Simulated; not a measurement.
# ZrOH3, r2SCAN: a self-consistent calculation at fixed positions

Program: an electronic-structure code (development build), plane waves with its own PAW datasets. The system is an isolated atom, molecule or cluster in a periodic box.

## Input

Lengths are in Å, energies in eV and positions fractional. Keys for the starting density, mixing and convergence are left out.

```yaml
crystal:
  lattice:
    - [13.418698, 0.0, 0.0]
    - [0.0, 13.418698, 0.0]
    - [0.0, 0.0, 13.418698]
  atoms:
    - { symbol: Zr, position: [0.5, 0.5, 0.5] }
    - { symbol: O, position: [0.592307775, 0.592307775, 0.592307775] }
    - { symbol: H, position: [0.582839468, 0.417160532, 0.417160532] }
    - { symbol: H, position: [0.417160532, 0.582839468, 0.417160532] }
    - { symbol: H, position: [0.417160532, 0.417160532, 0.582839468] }
kpoints:
  mp_grid: { grid: [1, 1, 1], shift: [0.0, 0.0, 0.0] }
magnetization:
  spin_polarized: true
scf:
  occupations: { method: fermi_dirac }
hamiltonian:
  pseudopotentials: { kind: paw }
  xc: r2scan
basis:
  ecutwfc: 500
```

## Result

- Free energy: -4806.9536 eV per cell, -961.3907 eV per atom (its zero depends on the PAW datasets)
- Energy extrapolated to zero smearing: -4806.9528 eV per cell
- Valence electrons: 21
- k-points at the start of the run: 1 (the crystal's symmetry wasn't imposed)
- Spin: collinear
- Total spin moment of the cell: about 1.0 μB

Electrons near each atom are the smooth valence density's integral over a sphere (radii in Å: Zr 1.40, O 0.95, H 0.66). The spheres may overlap, only waves up to 11 Å⁻¹ are summed, and the values aren't ionic charges. The spin moments are the program's own, from other spheres that don't overlap.

| Atom | Electrons | Spin moment, μB |
|---|---|---|
| Zr 1 | 9.86 | -0.02 |
| O 2 | 5.34 | 0.85 |
| H 3 | 0.66 | 0.01 |
| H 4 | 0.66 | 0.00 |
| H 5 | 0.66 | 0.01 |

Long-wave Fourier components of the smooth valence density, as its integral over the cell times exp(-iG·r), in electrons:

| h k l | d, Å | Re | Im |
|---|---|---|---|
| 0 0 1 | 13.419 | -18.9 | 2.79 |
| 0 1 0 | 13.419 | -18.9 | 2.80 |
| 1 0 0 | 13.419 | -18.9 | 2.79 |
| 0 1 1 | 9.489 | 15.6 | -4.55 |
| 0 1 -1 | 9.489 | 18.6 | -0.01 |
| 1 0 1 | 9.489 | 15.5 | -4.52 |
| 1 0 -1 | 9.489 | 18.6 | 0.00 |
| 1 1 0 | 9.489 | 15.6 | -4.55 |
| 1 -1 0 | 9.489 | 18.6 | 0.01 |
| 1 1 1 | 7.747 | -11.8 | 4.11 |
| 1 1 -1 | 7.747 | -16.8 | 3.30 |
| 1 -1 1 | 7.747 | -16.8 | 3.25 |
| 1 -1 -1 | 7.747 | -16.8 | -3.30 |
| 0 0 2 | 6.709 | 13.5 | -4.39 |

This state isn't known to be the ground state.
